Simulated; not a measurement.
# Cs2Pr2Cd2Te6, PBE: a self-consistent calculation at fixed positions

Program: an electronic-structure code (development build), plane waves with its own PAW datasets. The cell is a slab in vacuum. It was generated, and needn't be a real material.

## Input

Lengths are in Å, energies in eV and positions fractional. Keys for the starting density, mixing and convergence are left out.

```yaml
crystal:
  lattice:
    - [8.472019, 0.0, 0.0]
    - [-0.176697, 12.039577, 0.0]
    - [0.0, 0.0, 13.43807]
  atoms:
    - { symbol: Cs, position: [0.523744, 0.746839, 0.022666] }
    - { symbol: Cs, position: [0.558554, 0.259358, 0.170836] }
    - { symbol: Pr, position: [0.104168, 0.50644, 0.273368] }
    - { symbol: Pr, position: [0.119616, 0.994421, 0.279562] }
    - { symbol: Cd, position: [0.11639, 0.244036, 0.0917] }
    - { symbol: Cd, position: [0.980282, 0.751428, 0.132891] }
    - { symbol: Te, position: [0.988166, 0.255319, 0.290468] }
    - { symbol: Te, position: [0.223696, 0.761117, 0.238855] }
    - { symbol: Te, position: [0.286624, 0.439484, 0.07393] }
    - { symbol: Te, position: [0.797885, 0.947565, 0.152373] }
    - { symbol: Te, position: [0.798951, 0.555714, 0.15031] }
    - { symbol: Te, position: [0.259001, 0.054294, 0.068363] }
kpoints:
  mp_grid: { grid: [2, 2, 1], shift: [0.5, 0.0, 0.0] }
magnetization:
  spin_polarized: false
scf:
  occupations: { method: fermi_dirac }
  lower_state_search: "off"
hamiltonian:
  pseudopotentials: { kind: paw }
  xc: pbe
basis:
  ecutwfc: 420
```

## Result

- Free energy: -83605.5028 eV per cell, -6967.1252 eV per atom (its zero depends on the PAW datasets)
- Energy extrapolated to zero smearing: -83604.9316 eV per cell
- Valence electrons: 180
- k-points at the start of the run: 2
- Spin: not polarised

Electrons near each atom are the smooth valence density's integral over a sphere (radii in Å: Cs 1.40, Pr 1.40, Cd 1.40, Te 1.40). The spheres may overlap, only waves up to 11 Å⁻¹ are summed, and the values aren't ionic charges.

| Atom | Electrons |
|---|---|
| Cs 1 | 6.68 |
| Cs 2 | 6.69 |
| Pr 3 | 10.36 |
| Pr 4 | 10.37 |
| Cd 5 | 18.74 |
| Cd 6 | 18.81 |
| Te 7 | 14.13 |
| Te 8 | 14.27 |
| Te 9 | 14.13 |
| Te 10 | 14.08 |
| Te 11 | 14.11 |
| Te 12 | 14.15 |

Long-wave Fourier components of the smooth valence density, as its integral over the cell times exp(-iG·r), in electrons:

| h k l | d, Å | Re | Im |
|---|---|---|---|
| 0 0 1 | 13.438 | 81.3 | -127 |
| 0 1 0 | 12.040 | 1.13 | 0.17 |
| 0 1 1 | 8.967 | 3.47 | 1.26 |
| 0 1 -1 | 8.967 | -2.64 | 2.11 |
| 1 0 0 | 8.471 | 57.5 | -35.3 |
| 1 0 1 | 7.166 | -10.2 | -67.4 |
| 1 0 -1 | 7.166 | 28.0 | 36.5 |
| 1 -1 0 | 6.976 | 19.0 | 0.15 |
| 1 1 0 | 6.881 | -14.1 | -5.67 |
| 0 0 2 | 6.719 | -29.7 | -80.3 |
| 1 -1 1 | 6.192 | 23.2 | -8.04 |
| 1 -1 -1 | 6.192 | 31.6 | -1.46 |
| 1 1 1 | 6.125 | -21.1 | 4.84 |
| 1 1 -1 | 6.125 | -23.0 | 1.31 |

This state isn't known to be the ground state.
